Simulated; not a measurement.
# S8Cu4La4, a composed functional: a self-consistent calculation at fixed positions

Program: an electronic-structure code (development build), plane waves with its own PAW datasets. The cell matches entry 2107253 of the Crystallography Open Database, at 1.033 times its volume per atom.

## Input

Lengths are in Å, energies in eV and positions fractional. Keys for the starting density, mixing and convergence are left out.

```yaml
crystal:
  lattice:
    - [8.94435368, 0.0, 0.0]
    - [0.0, 7.4039316, 0.0]
    - [-4.69881295, 0.0, 5.20575737]
  atoms:
    - { symbol: S, position: [0.5877, 0.228, 0.5858] }
    - { symbol: S, position: [0.4123, 0.728, 0.9142] }
    - { symbol: S, position: [0.4123, 0.772, 0.4142] }
    - { symbol: S, position: [0.5877, 0.272, 0.0858] }
    - { symbol: S, position: [0.0858, 0.3822, 0.3062] }
    - { symbol: S, position: [0.9142, 0.8822, 0.1938] }
    - { symbol: S, position: [0.9142, 0.6178, 0.6938] }
    - { symbol: S, position: [0.0858, 0.1178, 0.8062] }
    - { symbol: Cu, position: [0.91, 0.1523, 0.9795] }
    - { symbol: Cu, position: [0.09, 0.6523, 0.5205] }
    - { symbol: Cu, position: [0.09, 0.8477, 0.0205] }
    - { symbol: Cu, position: [0.91, 0.3477, 0.4795] }
    - { symbol: La, position: [0.307, 0.0546, 0.6094] }
    - { symbol: La, position: [0.693, 0.5546, 0.8906] }
    - { symbol: La, position: [0.693, 0.9454, 0.3906] }
    - { symbol: La, position: [0.307, 0.4454, 0.1094] }
kpoints:
  mp_grid: { grid: [3, 3, 4], shift: [0.0, 0.5, 0.5] }
magnetization:
  spin_polarized: false
scf:
  occupations: { method: fermi_dirac }
  lower_state_search: "off"
hamiltonian:
  pseudopotentials: { kind: paw }
  xc:
    exchange: { pbe: { weight: 1.0, kappa: 1.274, mu: 0.1138 } }
    correlation: pbe
basis:
  ecutwfc: 420
```

## Result

- Free energy: -57959.2653 eV per cell, -3622.4541 eV per atom (its zero depends on the PAW datasets)
- Energy extrapolated to zero smearing: -57959.2650 eV per cell
- Valence electrons: 168
- k-points at the start of the run: 12
- Spin: not polarised

Electrons near each atom are the smooth valence density's integral over a sphere (radii in Å: S 1.32, Cu 1.40, La 1.40). The spheres may overlap, only waves up to 11 Å⁻¹ are summed, and the values aren't ionic charges.

| Atom | Electrons |
|---|---|
| S 1 | 5.37 |
| S 2 | 5.37 |
| S 3 | 5.37 |
| S 4 | 5.37 |
| S 5 | 5.34 |
| S 6 | 5.34 |
| S 7 | 5.34 |
| S 8 | 5.34 |
| Cu 9 | 18.49 |
| Cu 10 | 18.49 |
| Cu 11 | 18.49 |
| Cu 12 | 18.49 |
| La 13 | 8.14 |
| La 14 | 8.14 |
| La 15 | 8.14 |
| La 16 | 8.14 |

Long-wave Fourier components of the smooth valence density, as its integral over the cell times exp(-iG·r), in electrons:

| h k l | d, Å | Re | Im |
|---|---|---|---|
| 1 0 0 | 6.640 | 48.2 | 0.00 |
| 1 1 -1 | 5.060 | 26.8 | 0.00 |
| 1 -1 -1 | 5.060 | 26.8 | 0.00 |
| 1 1 0 | 4.943 | 24.0 | 0.00 |
| 1 -1 0 | 4.943 | -24.0 | 0.00 |
| 0 1 1 | 4.258 | 21.3 | 0.00 |
| 0 1 -1 | 4.258 | 21.3 | 0.00 |
| 2 1 -1 | 3.825 | 31.9 | 0.00 |
| 2 -1 -1 | 3.825 | 31.9 | 0.00 |
| 0 2 0 | 3.702 | -17.1 | 0.00 |
| 2 0 -2 | 3.466 | 24.8 | 0.00 |
| 2 0 0 | 3.320 | 23.2 | 0.00 |
| 1 0 -2 | 3.284 | 50.5 | 0.00 |
| 1 2 -1 | 3.265 | 23.1 | 0.00 |

This state isn't known to be the ground state.
